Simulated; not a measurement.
# YPd2Si2, a composed functional: a self-consistent calculation at fixed positions

Program: an electronic-structure code (development build), plane waves with its own PAW datasets. The cell is strained, with displaced atoms. It was generated, and needn't be a real material.

## Input

Lengths are in Å, energies in eV and positions fractional. Keys for the starting density, mixing and convergence are left out.

```yaml
crystal:
  lattice:
    - [0.092676, 4.032936, -0.005132]
    - [4.210974, 0.092676, -0.053319]
    - [2.215433, 2.068929, -5.008923]
  atoms:
    - { symbol: "Y", position: [0.967966, 0.002678, 0.019207] }
    - { symbol: Pd, position: [0.760137, 0.23586, 0.513434] }
    - { symbol: Pd, position: [0.247748, 0.735758, 0.503074] }
    - { symbol: Si, position: [0.404991, 0.381247, 0.240055] }
    - { symbol: Si, position: [0.630499, 0.625439, 0.748848] }
kpoints:
  mp_grid: { grid: [3, 3, 2], shift: [0, 0, 0] }
magnetization:
  spin_polarized: false
scf:
  occupations: { method: fermi_dirac }
hamiltonian:
  pseudopotentials: { kind: paw }
  xc:
    exchange: pbe
    correlation: pbe
    exx: { coeff: 0.199, omega: 0.294 }
basis:
  ecutwfc: 420
```

## Result

The hybrid ran on the mesh above. Its free energy and density were then corrected to a 5×5×4 mesh, by adding the change that a PBE run showed between the two meshes.

- Free energy: -19077.4151 eV per cell, -3815.4830 eV per atom (its zero depends on the PAW datasets)
- Valence electrons: 55
- k-points at the start of the run: 10
- Spin: not polarised

Electrons near each atom are the smooth valence density's integral over a sphere (radii in Å: Y 1.40, Pd 1.40, Si 1.40). The spheres may overlap, only waves up to 11 Å⁻¹ are summed, and the values aren't ionic charges.

| Atom | Electrons |
|---|---|
| Y 1 | 8.81 |
| Pd 2 | 17.68 |
| Pd 3 | 17.69 |
| Si 4 | 3.67 |
| Si 5 | 3.80 |

Long-wave Fourier components of the smooth valence density, as its integral over the cell times exp(-iG·r), in electrons:

| h k l | d, Å | Re | Im |
|---|---|---|---|
| 0 0 1 | 4.979 | -22.3 | 0.61 |
| 0 1 1 | 3.911 | 4.88 | -0.94 |
| 0 1 0 | 3.840 | 3.98 | -0.07 |
| 1 0 1 | 3.738 | 2.18 | 0.88 |
| 1 0 0 | 3.733 | 4.75 | 1.60 |
| 1 1 1 | 2.978 | -16.0 | -0.19 |
| 1 -1 0 | 2.847 | -15.7 | 3.43 |
| 0 1 2 | 2.638 | 3.83 | -1.07 |
| 1 1 2 | 2.577 | 24.4 | -1.03 |
| 0 1 -1 | 2.574 | 4.38 | 0.30 |
| 1 0 2 | 2.564 | 7.15 | -0.47 |
| 1 0 -1 | 2.560 | 4.58 | 1.23 |
| 1 1 0 | 2.534 | 24.1 | 2.05 |
| 0 0 2 | 2.489 | 22.4 | -3.10 |

This state isn't known to be the ground state.
